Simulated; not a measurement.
# C2Li2, r2SCAN: a self-consistent calculation at fixed positions

Program: an electronic-structure code (development build), plane waves with its own PAW datasets. The cell is strained, with displaced atoms. It was generated, and needn't be a real material.

## Input

Lengths are in Å, energies in eV and positions fractional. Keys for the starting density, mixing and convergence are left out.

```yaml
crystal:
  lattice:
    - [-1.907546, 2.39915, 2.664732]
    - [3.622799, -0.101513, -0.038978]
    - [1.773255, 2.45919, -2.808353]
  atoms:
    - { symbol: C, position: [0.132217, 0.007916, 0.117421] }
    - { symbol: C, position: [0.876555, 0.005174, 0.87494] }
    - { symbol: Li, position: [0.730326, 0.232623, 0.269431] }
    - { symbol: Li, position: [0.260847, 0.769041, 0.732292] }
kpoints:
  mp_grid: { grid: [5, 6, 5], shift: [0.5, 0.5, 0.5] }
magnetization:
  spin_polarized: false
scf:
  occupations: { method: fermi_dirac }
  lower_state_search: "off"
hamiltonian:
  pseudopotentials: { kind: paw }
  xc: r2scan
basis:
  ecutwfc: 500
```

## Result

- Free energy: -913.8045 eV per cell, -228.4511 eV per atom (its zero depends on the PAW datasets)
- Energy extrapolated to zero smearing: -913.8045 eV per cell
- Valence electrons: 14
- k-points at the start of the run: 75
- Spin: not polarised

Electrons near each atom are the smooth valence density's integral over a sphere (radii in Å: C 1.06, Li 1.40). The spheres may overlap, only waves up to 11 Å⁻¹ are summed, and the values aren't ionic charges.

| Atom | Electrons |
|---|---|
| C 1 | 4.37 |
| C 2 | 4.37 |
| Li 3 | 2.92 |
| Li 4 | 2.90 |

Long-wave Fourier components of the smooth valence density, as the integral over the cell of the density times exp(-iG·r), in electrons:

| h k l | d, Å | Re | Im |
|---|---|---|---|
| 0 0 1 | 3.728 | 3.66 | 0.10 |
| 1 0 0 | 3.511 | 3.38 | -0.12 |
| 1 -1 -1 | 3.044 | 5.34 | -0.04 |
| 1 -1 0 | 2.981 | -0.45 | -0.08 |
| 0 1 0 | 2.977 | 5.27 | -0.21 |
| 0 1 1 | 2.824 | -0.47 | -0.02 |
| 1 0 -1 | 2.713 | 0.89 | -0.34 |
| 1 0 1 | 2.423 | 3.32 | 0.07 |
| 0 1 -1 | 2.024 | 4.74 | -0.12 |
| 1 -1 -2 | 2.011 | 4.78 | 0.07 |
| 2 -1 -1 | 1.989 | 4.51 | 0.13 |
| 1 -1 1 | 1.957 | 0.46 | 0.01 |
| 2 -1 0 | 1.909 | 0.22 | 0.02 |
| 1 1 0 | 1.906 | 4.34 | -0.04 |

This state isn't known to be the ground state.
